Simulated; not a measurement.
# NaI, r2SCAN: a self-consistent calculation at fixed positions

Program: an electronic-structure code (development build), plane waves with its own PAW datasets. The cell matches entry 9008681 of the Crystallography Open Database, at 1.027 times its volume per atom.

## Input

Lengths are in Å, energies in eV and positions fractional. Keys for the starting density, mixing and convergence are left out.

```yaml
crystal:
  lattice:
    - [0.0, 3.264928, 3.264928]
    - [3.264928, 0.0, 3.264928]
    - [3.264928, 3.264928, 0.0]
  atoms:
    - { symbol: Na, position: [0.0, 0.0, 0.0] }
    - { symbol: I, position: [0.5, 0.5, 0.5] }
kpoints:
  mp_grid: { grid: [5, 5, 5], shift: [0.0, 0.0, 0.0] }
magnetization:
  spin_polarized: false
scf:
  occupations: { method: fermi_dirac, width: 0.0415 }
  lower_state_search: "off"
hamiltonian:
  pseudopotentials: { kind: paw }
  xc: r2scan
basis:
  ecutwfc: 500
```

## Result

- Free energy: -9019.6009 eV per cell, -4509.8005 eV per atom (its zero depends on the PAW datasets)
- Energy extrapolated to zero smearing: -9019.6009 eV per cell
- Valence electrons: 26
- k-points at the start of the run: 10
- Spin: not polarised

Electrons near each atom are the smooth valence density's integral over a sphere (radii in Å: Na 1.40, I 1.40). The spheres may overlap, only waves up to 11 Å⁻¹ are summed, and the values aren't ionic charges.

| Atom | Electrons |
|---|---|
| Na 1 | 8.15 |
| I 2 | 15.17 |

Long-wave Fourier components of the smooth valence density, as its integral over the cell times exp(-iG·r), in electrons:

| h k l | d, Å | Re | Im |
|---|---|---|---|
| 0 0 1 | 3.770 | -4.88 | 0.00 |
| 0 1 0 | 3.770 | -4.88 | 0.00 |
| 1 0 0 | 3.770 | -4.88 | 0.00 |
| 1 1 1 | 3.770 | -4.88 | 0.00 |
| 0 1 1 | 3.265 | 17.7 | 0.00 |
| 1 0 1 | 3.265 | 17.7 | 0.00 |
| 1 1 0 | 3.265 | 17.7 | 0.00 |
| 0 1 -1 | 2.309 | 13.6 | 0.00 |
| 1 0 -1 | 2.309 | 13.6 | 0.00 |
| 1 1 2 | 2.309 | 13.6 | 0.00 |
| 1 2 1 | 2.309 | 13.6 | 0.00 |
| 1 -1 0 | 2.309 | 13.6 | 0.00 |
| 2 1 1 | 2.309 | 13.6 | 0.00 |
| 0 1 2 | 1.969 | -1.00 | 0.00 |

This state isn't known to be the ground state.
